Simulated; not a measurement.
# La2In2Se4O2, PBE with spin-orbit coupling: a self-consistent calculation at fixed positions

Program: an electronic-structure code (development build), plane waves with its own PAW datasets. The cell is a known structure type with other elements put in, at an estimated volume. It was generated, and needn't be a real material.

## Input

Lengths are in Å, energies in eV and positions fractional. Keys for the starting density, mixing and convergence are left out.

```yaml
crystal:
  lattice:
    - [4.186562, 0.0, 0.0]
    - [0.0, 4.198512, 0.0]
    - [0.0, 0.0, 13.058255]
  atoms:
    - { symbol: La, position: [0.25, 0.25, 0.09813] }
    - { symbol: La, position: [0.75, 0.75, 0.90187] }
    - { symbol: In, position: [0.25, 0.25, 0.60748] }
    - { symbol: In, position: [0.75, 0.75, 0.39252] }
    - { symbol: Se, position: [0.25, 0.25, 0.4112] }
    - { symbol: Se, position: [0.75, 0.75, 0.5888] }
    - { symbol: Se, position: [0.25, 0.25, 0.7907] }
    - { symbol: Se, position: [0.75, 0.75, 0.2093] }
    - { symbol: O, position: [0.75, 0.25, 0.0] }
    - { symbol: O, position: [0.25, 0.75, 0.0] }
kpoints:
  mp_grid: { grid: [4, 4, 2], shift: [0.5, 0.0, 0.0] }
magnetization:
  noncollinear: true
  spin_orbit: true
scf:
  occupations: { method: fermi_dirac }
hamiltonian:
  pseudopotentials: { kind: paw_fr }
  xc: pbe
basis:
  ecutwfc: 420
```

## Result

- Free energy: -46734.8459 eV per cell, -4673.4846 eV per atom (its zero depends on the PAW datasets)
- Energy extrapolated to zero smearing: -46734.8457 eV per cell
- Valence electrons: 124
- k-points at the start of the run: 12
- Spin: spinor wavefunctions, with every site's spin moment under 0.01 μB

Electrons near each atom are the smooth valence density's integral over a sphere (radii in Å: La 1.40, In 1.40, Se 1.40, O 0.95). The spheres may overlap, only waves up to 11 Å⁻¹ are summed, and the values aren't ionic charges.

| Atom | Electrons |
|---|---|
| La 1 | 8.16 |
| La 2 | 8.16 |
| In 3 | 11.48 |
| In 4 | 11.48 |
| Se 5 | 15.06 |
| Se 6 | 15.06 |
| Se 7 | 15.13 |
| Se 8 | 15.13 |
| O 9 | 5.65 |
| O 10 | 5.65 |

Long-wave Fourier components of the smooth valence density, as its integral over the cell times exp(-iG·r), in electrons:

| h k l | d, Å | Re | Im |
|---|---|---|---|
| 0 0 1 | 13.058 | -9.42 | 0.00 |
| 0 0 2 | 6.529 | 9.38 | 0.00 |
| 0 0 3 | 4.353 | 0.05 | 0.00 |
| 0 1 1 | 3.997 | 15.9 | 0.00 |
| 0 1 -1 | 3.997 | -15.9 | 0.00 |
| 1 0 1 | 3.987 | 15.9 | 0.00 |
| 1 0 -1 | 3.987 | -15.9 | 0.00 |
| 0 1 2 | 3.531 | 7.02 | 0.00 |
| 0 1 -2 | 3.531 | -7.02 | 0.00 |
| 1 0 2 | 3.524 | 7.02 | 0.00 |
| 1 0 -2 | 3.524 | -7.02 | 0.00 |
| 0 0 4 | 3.265 | -14.0 | 0.00 |
| 0 1 3 | 3.022 | -32.1 | 0.00 |
| 0 1 -3 | 3.022 | 32.1 | 0.00 |

This state isn't known to be the ground state.
